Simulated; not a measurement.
# RhFe, a composed functional +U: a self-consistent calculation at fixed positions

Program: an electronic-structure code (development build), plane waves with its own PAW datasets. The cell is a known structure type with other elements put in, then strained and with its atoms displaced. It was generated, and needn't be a real material.

## Input

Lengths are in Å, energies in eV and positions fractional. Keys for the starting density, mixing and convergence are left out.

```yaml
crystal:
  lattice:
    - [2.940422, -0.003985, -0.034054]
    - [-0.003985, 2.902138, 0.00604]
    - [-0.034054, 0.00604, 2.951542]
  atoms:
    - { symbol: Rh, position: [0.50279, 0.543555, 0.472129], spin: 1.0 }
    - { symbol: Fe, position: [0.047104, 0.031354, 0.013809], spin: 4.0 }
kpoints:
  mp_grid: { grid: [6, 6, 6], shift: [0.0, 0.5, 0.5] }
magnetization:
  spin_polarized: true
scf:
  occupations: { method: fermi_dirac, width: 0.055 }
hamiltonian:
  pseudopotentials: { kind: paw }
  xc: { exchange: r2scan, correlation: pbe }
  hubbard:
    projectors: all-electron-ortho-atomic
    sites:
      - { species: Fe, l: d, u_eff: 4.95 }
      - { species: Rh, l: d, u_eff: 3.6 }
basis:
  ecutwfc: 500
```

## Result

- Free energy: -10896.2991 eV per cell, -5448.1496 eV per atom (its zero depends on the PAW datasets)
- Energy extrapolated to zero smearing: -10896.2946 eV per cell
- Valence electrons: 33
- k-points at the start of the run: 108
- Spin: collinear
- Total spin moment of the cell: about 4.3 μB

Electrons near each atom are the smooth valence density's integral over a sphere (radii in Å: Rh 1.40, Fe 1.40). The spheres may overlap, only waves up to 11 Å⁻¹ are summed, and the values aren't ionic charges. The spin moments are the program's own, from other spheres that don't overlap.

| Atom | Electrons | Spin moment, μB |
|---|---|---|
| Rh 1 | 16.78 | 0.74 |
| Fe 2 | 15.81 | 3.53 |

Long-wave Fourier components of the smooth valence density, as the integral over the cell of the density times exp(-iG·r), in electrons:

| h k l | d, Å | Re | Im |
|---|---|---|---|
| 0 0 1 | 2.951 | 0.68 | -2.85 |
| 1 0 0 | 2.940 | 0.07 | -3.09 |
| 0 1 0 | 2.902 | 0.77 | 0.67 |
| 1 0 -1 | 2.107 | 15.8 | -3.23 |
| 0 1 1 | 2.073 | 15.3 | -3.11 |
| 1 -1 0 | 2.068 | 15.4 | 0.93 |
| 0 1 -1 | 2.065 | 14.9 | -3.99 |
| 1 1 0 | 2.063 | 14.3 | -6.08 |
| 1 0 1 | 2.059 | 14.8 | -2.08 |
| 1 -1 -1 | 1.709 | 2.12 | -0.49 |
| 1 1 -1 | 1.701 | 2.07 | -0.56 |
| 1 1 1 | 1.680 | 0.92 | -3.22 |
| 1 -1 1 | 1.679 | 2.35 | -3.32 |
| 0 0 2 | 1.476 | 9.14 | 0.23 |

A later search on this cell and these settings reached a lower state, so the state above isn't the ground state.
